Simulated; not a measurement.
# K4Br4, r2SCAN: a self-consistent calculation at fixed positions

Program: an electronic-structure code (development build), plane waves with its own PAW datasets. The cell is a known structure type with other elements put in, then strained and with its atoms displaced. It was generated, and needn't be a real material.

## Input

Lengths are in Å, energies in eV and positions fractional. Keys for the starting density, mixing and convergence are left out.

```yaml
crystal:
  lattice:
    - [8.717421, -0.012493, 0.061336]
    - [-0.007106, 4.926027, -0.024065]
    - [0.042342, -0.029205, 5.994859]
  atoms:
    - { symbol: K, position: [0.790254, 0.258865, 0.031484] }
    - { symbol: K, position: [0.692897, 0.23627, 0.527581] }
    - { symbol: K, position: [0.300891, 0.754052, 0.478643] }
    - { symbol: K, position: [0.196326, 0.741455, 0.971762] }
    - { symbol: Br, position: [0.087439, 0.255746, 0.247784] }
    - { symbol: Br, position: [0.42324, 0.247844, 0.740119] }
    - { symbol: Br, position: [0.582782, 0.737385, 0.259401] }
    - { symbol: Br, position: [0.913109, 0.722546, 0.761975] }
kpoints:
  mp_grid: { grid: [2, 4, 3], shift: [0.5, 0.0, 0.5] }
magnetization:
  spin_polarized: false
scf:
  occupations: { method: fermi_dirac }
  lower_state_search: "off"
hamiltonian:
  pseudopotentials: { kind: paw }
  xc: r2scan
basis:
  ecutwfc: 500
```

## Result

- Free energy: -17354.5073 eV per cell, -2169.3134 eV per atom (its zero depends on the PAW datasets)
- Energy extrapolated to zero smearing: -17354.5073 eV per cell
- Valence electrons: 64
- k-points at the start of the run: 12
- Spin: not polarised

Electrons near each atom are the smooth valence density's integral over a sphere (radii in Å: K 1.40, Br 1.40). The spheres may overlap, only waves up to 11 Å⁻¹ are summed, and the values aren't ionic charges.

| Atom | Electrons |
|---|---|
| K 1 | 7.88 |
| K 2 | 7.92 |
| K 3 | 7.89 |
| K 4 | 7.89 |
| Br 5 | 6.16 |
| Br 6 | 6.19 |
| Br 7 | 6.18 |
| Br 8 | 6.17 |

Long-wave Fourier components of the smooth valence density, as its integral over the cell times exp(-iG·r), in electrons:

| h k l | d, Å | Re | Im |
|---|---|---|---|
| 1 0 0 | 8.717 | -0.97 | 0.29 |
| 0 0 1 | 5.994 | -0.27 | 0.12 |
| 1 0 1 | 4.972 | 9.51 | 0.27 |
| 0 1 0 | 4.926 | -1.43 | -0.07 |
| 1 0 -1 | 4.907 | 9.37 | 0.58 |
| 2 0 0 | 4.358 | -11.3 | -1.51 |
| 1 -1 0 | 4.294 | -16.0 | -1.01 |
| 1 1 0 | 4.283 | 13.9 | 0.59 |
| 0 1 -1 | 3.824 | -1.00 | 0.34 |
| 0 1 1 | 3.788 | -1.70 | 0.13 |
| 2 0 1 | 3.549 | -11.5 | 0.07 |
| 1 -1 1 | 3.516 | 14.1 | -1.79 |
| 2 0 -1 | 3.502 | 10.1 | -0.61 |
| 1 1 -1 | 3.488 | 14.0 | 0.64 |

This state isn't known to be the ground state.
